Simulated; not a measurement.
# COGeH6, PBE: a self-consistent calculation at fixed positions

Program: an electronic-structure code (development build), plane waves with its own PAW datasets. The system is an isolated atom, molecule or cluster in a periodic box.

## Input

Lengths are in Å, energies in eV and positions fractional. Keys for the starting density, mixing and convergence are left out.

```yaml
crystal:
  lattice:
    - [14.157883, 0.0, 0.0]
    - [0.0, 14.047029, 0.0]
    - [0.0, 0.0, 13.971771]
  atoms:
    - { symbol: C, position: [0.58175078, 0.437912401, 0.445103474] }
    - { symbol: O, position: [0.510018496, 0.431884434, 0.517371301] }
    - { symbol: Ge, position: [0.447482232, 0.547066408, 0.524618828] }
    - { symbol: H, position: [0.544463392, 0.45701135, 0.374885704] }
    - { symbol: H, position: [0.615500044, 0.372877207, 0.436255529] }
    - { symbol: H, position: [0.630042364, 0.494811641, 0.458494505] }
    - { symbol: H, position: [0.402389657, 0.555636023, 0.625114296] }
    - { symbol: H, position: [0.514836486, 0.627122793, 0.512719769] }
    - { symbol: H, position: [0.369957636, 0.552794491, 0.451718999] }
kpoints:
  mp_grid: { grid: [1, 1, 1], shift: [0.0, 0.0, 0.0] }
magnetization:
  spin_polarized: false
scf:
  occupations: { method: fermi_dirac, width: 0.0295 }
  lower_state_search: "off"
hamiltonian:
  pseudopotentials: { kind: paw }
  xc: pbe
basis:
  ecutwfc: 420
```

## Result

- Free energy: -5207.6783 eV per cell, -578.6309 eV per atom (its zero depends on the PAW datasets)
- Energy extrapolated to zero smearing: -5207.6783 eV per cell
- Valence electrons: 30
- k-points at the start of the run: 1
- Spin: not polarised

Electrons near each atom are the smooth valence density's integral over a sphere (radii in Å: C 1.06, O 0.95, Ge 1.40, H 0.66). The spheres may overlap, only waves up to 11 Å⁻¹ are summed, and the values aren't ionic charges.

| Atom | Electrons |
|---|---|
| C 1 | 4.75 |
| O 2 | 5.80 |
| Ge 3 | 13.76 |
| H 4 | 0.83 |
| H 5 | 0.95 |
| H 6 | 0.92 |
| H 7 | 0.68 |
| H 8 | 0.72 |
| H 9 | 0.71 |

Long-wave Fourier components of the smooth valence density, as its integral over the cell times exp(-iG·r), in electrons:

| h k l | d, Å | Re | Im |
|---|---|---|---|
| 1 0 0 | 14.158 | -27.1 | -1.72 |
| 0 1 0 | 14.047 | -27.2 | 0.32 |
| 0 0 1 | 13.972 | -28.2 | 0.65 |
| 1 1 0 | 9.972 | 27.6 | 1.51 |
| 1 -1 0 | 9.972 | 21.6 | 2.14 |
| 1 0 1 | 9.945 | 27.6 | 0.84 |
| 1 0 -1 | 9.945 | 23.5 | 2.57 |
| 0 1 1 | 9.906 | 24.2 | -1.05 |
| 0 1 -1 | 9.906 | 27.0 | 0.29 |
| 1 1 1 | 8.117 | -26.5 | -0.77 |
| 1 1 -1 | 8.117 | -25.3 | -2.09 |
| 1 -1 1 | 8.117 | -23.5 | -1.14 |
| 1 -1 -1 | 8.117 | -17.4 | -3.19 |
| 2 0 0 | 7.079 | 19.7 | 3.40 |

This state isn't known to be the ground state.
